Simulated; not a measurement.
# Pt5Ce, a composed functional: a self-consistent calculation at fixed positions

Program: an electronic-structure code (development build), plane waves with its own PAW datasets. The cell is a slab in vacuum. It was generated, and needn't be a real material.

## Input

Lengths are in Å, energies in eV and positions fractional. Keys for the starting density, mixing and convergence are left out.

```yaml
crystal:
  lattice:
    - [4.456625, 0.0, 0.0]
    - [-0.03231, 5.489746, 0.0]
    - [0.0, 0.0, 20.19621526]
  atoms:
    - { symbol: Pt, position: [0.44417, 0.312506, 0.55382711] }
    - { symbol: Pt, position: [0.560745, 0.855258, 0.54799147] }
    - { symbol: Pt, position: [0.509523, 0.575014, 0.42087094] }
    - { symbol: Ce, position: [0.99404, 0.043567, 0.43634574] }
    - { symbol: Pt, position: [0.971648, 0.568473, 0.51631301] }
    - { symbol: Pt, position: [0.059394, 0.065816, 0.57912907] }
kpoints:
  mp_grid: { grid: [4, 4, 1], shift: [0.5, 0.0, 0.0] }
magnetization:
  spin_polarized: false
scf:
  occupations: { method: methfessel_paxton, width: 0.2671 }
  lower_state_search: "off"
hamiltonian:
  pseudopotentials: { kind: paw }
  xc:
    exchange: { pbe: { weight: 1.0, kappa: 1.007, mu: 0.1707 } }
    correlation: { pbe: { weight: 1.0, beta: 0.071 } }
efield:
  axis: 3
  dipole_correction: true
  amplitude: 0.288
basis:
  ecutwfc: 420
```

## Result

- Free energy: -68753.3852 eV per cell, -11458.8975 eV per atom (its zero depends on the PAW datasets)
- Energy extrapolated to zero smearing: -68753.3910 eV per cell
- Valence electrons: 102
- k-points at the start of the run: 8
- Spin: not polarised

Electrons near each atom are the smooth valence density's integral over a sphere (radii in Å: Pt 1.40, Ce 1.40). The spheres may overlap, only waves up to 11 Å⁻¹ are summed, and the values aren't ionic charges.

| Atom | Electrons |
|---|---|
| Pt 1 | 17.15 |
| Pt 2 | 17.04 |
| Pt 3 | 16.69 |
| Ce 4 | 9.19 |
| Pt 5 | 16.91 |
| Pt 6 | 17.19 |

Long-wave Fourier components of the smooth valence density, as its integral over the cell times exp(-iG·r), in electrons:

| h k l | d, Å | Re | Im |
|---|---|---|---|
| 0 0 1 | 20.196 | -93.4 | 8.44 |
| 0 0 2 | 10.098 | 70.5 | -16.1 |
| 0 0 3 | 6.732 | -40.0 | 22.2 |
| 0 1 0 | 5.490 | -2.02 | 2.98 |
| 0 1 1 | 5.298 | 8.49 | 6.26 |
| 0 1 -1 | 5.298 | -3.17 | -12.7 |
| 0 0 4 | 5.049 | 10.1 | -26.0 |
| 0 1 2 | 4.823 | -14.2 | -11.9 |
| 0 1 -2 | 4.823 | 5.36 | 19.7 |
| 1 0 0 | 4.457 | -6.23 | -1.07 |
| 1 0 1 | 4.352 | 8.09 | 3.91 |
| 1 0 -1 | 4.352 | 2.60 | -2.80 |
| 0 1 3 | 4.255 | 17.3 | 12.3 |
| 0 1 -3 | 4.255 | -3.94 | -21.8 |

This state isn't known to be the ground state.
